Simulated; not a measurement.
# CuO2Ca2Br2, a composed functional: a self-consistent calculation at fixed positions

Program: an electronic-structure code (development build), plane waves with its own PAW datasets. The cell is strained, with displaced atoms. It was generated, and needn't be a real material.

## Input

Lengths are in Å, energies in eV and positions fractional. Keys for the starting density, mixing and convergence are left out.

```yaml
crystal:
  lattice:
    - [0.021363, 3.694259, -0.054355]
    - [4.01367, 0.021363, -0.140679]
    - [2.330894, 1.978894, -8.818464]
  atoms:
    - { symbol: Cu, position: [0.999367, 0.036881, 0.985631] }
    - { symbol: O, position: [0.529842, 0.98519, 0.991169] }
    - { symbol: O, position: [0.035296, 0.520383, 0.986425] }
    - { symbol: Ca, position: [0.419731, 0.38477, 0.183108] }
    - { symbol: Ca, position: [0.571143, 0.61109, 0.811767] }
    - { symbol: Br, position: [0.20109, 0.144987, 0.644749] }
    - { symbol: Br, position: [0.829617, 0.848436, 0.335105] }
kpoints:
  mp_grid: { grid: [3, 3, 1], shift: [0, 0, 0] }
magnetization:
  spin_polarized: false
scf:
  occupations: { method: gaussian, width: 0.1483 }
hamiltonian:
  pseudopotentials: { kind: paw }
  xc:
    exchange: pbe
    correlation: pbe
    exx: { coeff: 0.462, omega: 0.112 }
basis:
  ecutwfc: 420
```

## Result

The hybrid ran on the mesh above. Its free energy and density were then corrected to a 5×5×2 mesh, by adding the change that a PBE run showed between the two meshes.

- Free energy: -16975.7465 eV per cell, -2425.1066 eV per atom (its zero depends on the PAW datasets)
- Valence electrons: 65
- k-points at the start of the run: 5
- Spin: not polarised

Electrons near each atom are the smooth valence density's integral over a sphere (radii in Å: Cu 1.40, O 0.95, Ca 1.40, Br 1.40). The spheres may overlap, only waves up to 11 Å⁻¹ are summed, and the values aren't ionic charges.

| Atom | Electrons |
|---|---|
| Cu 1 | 19.49 |
| O 2 | 5.79 |
| O 3 | 5.73 |
| Ca 4 | 8.38 |
| Ca 5 | 8.49 |
| Br 6 | 6.18 |
| Br 7 | 6.19 |

Long-wave Fourier components of the smooth valence density, as its integral over the cell times exp(-iG·r), in electrons:

| h k l | d, Å | Re | Im |
|---|---|---|---|
| 0 0 1 | 8.702 | 29.9 | 2.17 |
| 0 0 2 | 4.351 | 13.7 | 3.71 |
| 0 1 1 | 3.966 | 6.43 | -1.38 |
| 0 1 0 | 3.845 | 10.5 | -2.52 |
| 1 0 1 | 3.633 | 9.86 | 0.85 |
| 1 0 0 | 3.592 | 7.18 | -0.73 |
| 0 1 2 | 3.411 | 8.78 | -1.03 |
| 0 1 -1 | 3.193 | 11.2 | -3.24 |
| 1 0 2 | 3.156 | 11.4 | 2.84 |
| 1 0 -1 | 3.076 | 9.38 | -0.56 |
| 0 0 3 | 2.901 | 17.4 | 6.20 |
| 1 1 1 | 2.728 | 20.3 | -0.10 |
| 0 1 3 | 2.724 | 26.9 | 2.41 |
| 1 -1 0 | 2.702 | 19.5 | 4.48 |

This state isn't known to be the ground state.
